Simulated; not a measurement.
# BSc2O2Br, a composed functional: a self-consistent calculation at fixed positions

Program: an electronic-structure code (development build), plane waves with its own PAW datasets. The cell is a crystal's, with a point defect. It was generated, and needn't be a real material.

## Input

Lengths are in Å, energies in eV and positions fractional. Keys for the starting density, mixing and convergence are left out.

```yaml
crystal:
  lattice:
    - [0.020715, 3.801695, 0.00088]
    - [3.915603, 0.020715, 0.118987]
    - [1.777222, 1.909793, -6.228971]
  atoms:
    - { symbol: B, position: [0.000465, 0.020676, 0.00211] }
    - { symbol: Sc, position: [0.368299, 0.361128, 0.305007] }
    - { symbol: Sc, position: [0.651115, 0.639361, 0.698287] }
    - { symbol: O, position: [0.145379, 0.130266, 0.713266] }
    - { symbol: O, position: [0.811201, 0.827925, 0.269157] }
    - { symbol: Br, position: [0.01539, 0.506626, 0.03729] }
kpoints:
  mp_grid: { grid: [5, 5, 3], shift: [0.5, 0.0, 0.5] }
magnetization:
  spin_polarized: false
scf:
  occupations: { method: gaussian, width: 0.0202 }
  lower_state_search: "off"
hamiltonian:
  pseudopotentials: { kind: paw }
  xc:
    exchange: { pbe: { weight: 1.0, kappa: 1.069, mu: 0.1497 } }
    correlation: pbe
basis:
  ecutwfc: 420
```

## Result

- Free energy: -8254.7540 eV per cell, -1375.7923 eV per atom (its zero depends on the PAW datasets)
- Energy extrapolated to zero smearing: -8254.7532 eV per cell
- Valence electrons: 44
- k-points at the start of the run: 38
- Spin: not polarised

Electrons near each atom are the smooth valence density's integral over a sphere (radii in Å: B 1.15, Sc 1.40, O 0.95, Br 1.40). The spheres may overlap, only waves up to 11 Å⁻¹ are summed, and the values aren't ionic charges.

| Atom | Electrons |
|---|---|
| B 1 | 3.04 |
| Sc 2 | 9.51 |
| Sc 3 | 9.28 |
| O 4 | 5.50 |
| O 5 | 5.59 |
| Br 6 | 6.78 |

Long-wave Fourier components of the smooth valence density, as its integral over the cell times exp(-iG·r), in electrons:

| h k l | d, Å | Re | Im |
|---|---|---|---|
| 0 0 1 | 6.280 | -0.19 | -1.40 |
| 0 1 0 | 3.799 | -6.01 | 0.62 |
| 0 1 1 | 3.671 | -2.65 | 2.20 |
| 1 0 1 | 3.639 | 4.96 | 0.73 |
| 1 0 0 | 3.639 | 0.99 | 0.82 |
| 0 0 2 | 3.140 | -14.6 | -2.12 |
| 0 1 -1 | 2.948 | 2.35 | -1.25 |
| 1 0 2 | 2.814 | 8.37 | -3.91 |
| 1 0 -1 | 2.814 | 6.64 | -0.97 |
| 0 1 2 | 2.775 | 3.78 | -0.92 |
| 1 1 1 | 2.740 | 18.0 | 2.38 |
| 1 -1 0 | 2.711 | 18.4 | -0.34 |
| 1 1 0 | 2.552 | -6.25 | -0.57 |
| 1 -1 1 | 2.528 | -4.95 | 0.81 |

This state isn't known to be the ground state.
